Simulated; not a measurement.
# Si2Ag2SrHoSn3, PBE: a self-consistent calculation at fixed positions

Program: an electronic-structure code (development build), plane waves with its own PAW datasets. The cell is a stack of two films. It was generated, and needn't be a real material.

## Input

Lengths are in Å, energies in eV and positions fractional. Keys for the starting density, mixing and convergence are left out.

```yaml
crystal:
  lattice:
    - [4.503928, 0.000719, 0.003124]
    - [0.000719, 4.459284, 0.003734]
    - [0.00755, 0.009025, 10.831869]
  atoms:
    - { symbol: Si, position: [0.069236, 0.650506, 0.387614] }
    - { symbol: Si, position: [0.046636, 0.604805, 0.188162] }
    - { symbol: Ag, position: [0.058945, 0.153515, 0.050122] }
    - { symbol: Ag, position: [0.494244, 0.602555, 0.057024] }
    - { symbol: Sr, position: [0.476279, 0.110055, 0.298024] }
    - { symbol: Ho, position: [0.253774, 0.122864, 0.826707] }
    - { symbol: Sn, position: [0.672236, 0.615023, 0.846324] }
    - { symbol: Sn, position: [0.268063, 0.596477, 0.61898] }
    - { symbol: Sn, position: [0.780204, 0.123174, 0.592306] }
kpoints:
  mp_grid: { grid: [4, 4, 2], shift: [0.0, 0.0, 0.5] }
magnetization:
  spin_polarized: false
scf:
  occupations: { method: fermi_dirac }
  lower_state_search: "off"
hamiltonian:
  pseudopotentials: { kind: paw }
  xc: pbe
basis:
  ecutwfc: 420
```

## Result

- Free energy: -49386.2886 eV per cell, -5487.3654 eV per atom (its zero depends on the PAW datasets)
- Energy extrapolated to zero smearing: -49385.9143 eV per cell
- Valence electrons: 119
- k-points at the start of the run: 16
- Spin: not polarised

Electrons near each atom are the smooth valence density's integral over a sphere (radii in Å: Si 1.40, Ag 1.40, Sr 1.40, Ho 1.40, Sn 1.40). The spheres may overlap, only waves up to 11 Å⁻¹ are summed, and the values aren't ionic charges.

| Atom | Electrons |
|---|---|
| Si 1 | 3.35 |
| Si 2 | 3.50 |
| Ag 3 | 18.14 |
| Ag 4 | 18.25 |
| Sr 5 | 8.07 |
| Ho 6 | 19.10 |
| Sn 7 | 12.42 |
| Sn 8 | 12.27 |
| Sn 9 | 12.15 |

Long-wave Fourier components of the smooth valence density, as its integral over the cell times exp(-iG·r), in electrons:

| h k l | d, Å | Re | Im |
|---|---|---|---|
| 0 0 1 | 10.832 | 26.5 | 18.4 |
| 0 0 2 | 5.416 | 9.35 | -12.1 |
| 1 0 0 | 4.504 | -7.99 | -16.4 |
| 0 1 0 | 4.459 | 1.26 | -10.4 |
| 1 0 1 | 4.161 | 1.09 | -8.58 |
| 1 0 -1 | 4.157 | -7.72 | -8.12 |
| 0 1 1 | 4.126 | -0.98 | -1.07 |
| 0 1 -1 | 4.121 | -5.43 | -4.16 |
| 0 0 3 | 3.611 | 2.07 | -4.26 |
| 1 0 2 | 3.465 | 7.04 | -1.02 |
| 1 0 -2 | 3.461 | 4.54 | 11.0 |
| 0 1 2 | 3.445 | -3.96 | 9.70 |
| 0 1 -2 | 3.440 | -8.49 | -7.65 |
| 1 1 0 | 3.169 | 9.28 | -22.3 |

This state isn't known to be the ground state.
